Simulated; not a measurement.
# Sc2Yb2Ge2, r2SCAN: a self-consistent calculation at fixed positions

Program: an electronic-structure code (development build), plane waves with its own PAW datasets. The cell is a known structure type with other elements put in, at an estimated volume. It was generated, and needn't be a real material.

## Input

Lengths are in Å, energies in eV and positions fractional. Keys for the starting density, mixing and convergence are left out.

```yaml
crystal:
  lattice:
    - [4.03027, 0.0, 0.0]
    - [0.0, 4.03027, 0.0]
    - [0.0, 0.0, 7.663942]
  atoms:
    - { symbol: Sc, position: [0.75, 0.25, 0.0] }
    - { symbol: Sc, position: [0.25, 0.75, 0.0] }
    - { symbol: Yb, position: [0.25, 0.25, 0.657] }
    - { symbol: Yb, position: [0.75, 0.75, 0.343] }
    - { symbol: Ge, position: [0.25, 0.25, 0.299] }
    - { symbol: Ge, position: [0.75, 0.75, 0.701] }
kpoints:
  mp_grid: { grid: [5, 5, 3], shift: [0.0, 0.0, 0.0] }
magnetization:
  spin_polarized: false
scf:
  occupations: { method: fermi_dirac, width: 0.0278 }
  lower_state_search: standard
hamiltonian:
  pseudopotentials: { kind: paw }
  xc: r2scan
basis:
  ecutwfc: 500
```

## Result

- Free energy: -40501.6475 eV per cell, -6750.2746 eV per atom (its zero depends on the PAW datasets)
- Energy extrapolated to zero smearing: -40501.6315 eV per cell
- Valence electrons: 98
- k-points at the start of the run: 12
- Spin: not polarised

Electrons near each atom are the smooth valence density's integral over a sphere (radii in Å: Sc 1.40, Yb 1.40, Ge 1.40). The spheres may overlap, only waves up to 11 Å⁻¹ are summed, and the values aren't ionic charges.

| Atom | Electrons |
|---|---|
| Sc 1 | 9.61 |
| Sc 2 | 9.61 |
| Yb 3 | 22.10 |
| Yb 4 | 22.10 |
| Ge 5 | 13.18 |
| Ge 6 | 13.18 |

Long-wave Fourier components of the smooth valence density, as its integral over the cell times exp(-iG·r), in electrons:

| h k l | d, Å | Re | Im |
|---|---|---|---|
| 0 0 1 | 7.664 | -12.8 | 0.00 |
| 0 0 2 | 3.832 | -17.6 | 0.00 |
| 0 1 1 | 3.567 | 9.72 | 0.00 |
| 0 1 -1 | 3.567 | -9.72 | 0.00 |
| 1 0 1 | 3.567 | 9.72 | 0.00 |
| 1 0 -1 | 3.567 | -9.72 | 0.00 |
| 1 1 0 | 2.850 | -38.8 | 0.00 |
| 1 -1 0 | 2.850 | 38.8 | 0.00 |
| 0 1 2 | 2.777 | -18.0 | 0.00 |
| 0 1 -2 | 2.777 | 18.0 | 0.00 |
| 1 0 2 | 2.777 | -18.0 | 0.00 |
| 1 0 -2 | 2.777 | 18.0 | 0.00 |
| 1 1 1 | 2.671 | 33.5 | 0.00 |
| 1 1 -1 | 2.671 | 33.5 | 0.00 |

This state isn't known to be the ground state.
